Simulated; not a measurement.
# KF3, r2SCAN: a self-consistent calculation at fixed positions

Program: an electronic-structure code (development build), plane waves with its own PAW datasets. The system is an isolated atom, molecule or cluster in a periodic box.

## Input

Lengths are in Å, energies in eV and positions fractional. Keys for the starting density, mixing and convergence are left out.

```yaml
crystal:
  lattice:
    - [15.721961, 0.0, 0.0]
    - [0.0, 13.440234, 0.0]
    - [0.0, 0.0, 14.757416]
  atoms:
    - { symbol: K, position: [0.509145802, 0.523916314, 0.468660393] }
    - { symbol: F, position: [0.524029324, 0.423900108, 0.613935354] }
    - { symbol: F, position: [0.637620489, 0.576099892, 0.386064646] }
    - { symbol: F, position: [0.362379511, 0.562675108, 0.408197287] }
kpoints:
  mp_grid: { grid: [1, 1, 1], shift: [0.0, 0.0, 0.0] }
magnetization:
  spin_polarized: false
scf:
  occupations: { method: fermi_dirac, width: 0.0127 }
  lower_state_search: "off"
hamiltonian:
  pseudopotentials: { kind: paw }
  xc: r2scan
basis:
  ecutwfc: 500
```

## Result

- Free energy: -3964.8267 eV per cell, -991.2067 eV per atom (its zero depends on the PAW datasets)
- Energy extrapolated to zero smearing: -3964.7946 eV per cell
- Valence electrons: 30
- k-points at the start of the run: 1
- Spin: not polarised

Electrons near each atom are the smooth valence density's integral over a sphere (radii in Å: K 1.40, F 0.96). The spheres may overlap, only waves up to 11 Å⁻¹ are summed, and the values aren't ionic charges.

| Atom | Electrons |
|---|---|
| K 1 | 7.83 |
| F 2 | 6.43 |
| F 3 | 6.44 |
| F 4 | 6.43 |

Long-wave Fourier components of the smooth valence density, as its integral over the cell times exp(-iG·r), in electrons:

| h k l | d, Å | Re | Im |
|---|---|---|---|
| 1 0 0 | 15.722 | -24.5 | 1.55 |
| 0 0 1 | 14.757 | -24.7 | -5.49 |
| 0 1 0 | 13.440 | -27.2 | 3.94 |
| 1 0 1 | 10.760 | 20.3 | 1.67 |
| 1 0 -1 | 10.760 | 20.3 | -3.27 |
| 1 1 0 | 10.216 | 22.3 | -3.03 |
| 1 -1 0 | 10.216 | 22.3 | 0.63 |
| 0 1 1 | 9.937 | 28.5 | 1.65 |
| 0 1 -1 | 9.937 | 16.6 | -8.49 |
| 1 1 1 | 8.400 | -23.3 | 0.78 |
| 1 1 -1 | 8.400 | -14.2 | 3.91 |
| 1 -1 1 | 8.400 | -13.7 | -4.39 |
| 1 -1 -1 | 8.400 | -23.2 | 2.03 |
| 2 0 0 | 7.861 | 12.0 | -2.94 |

This state isn't known to be the ground state.
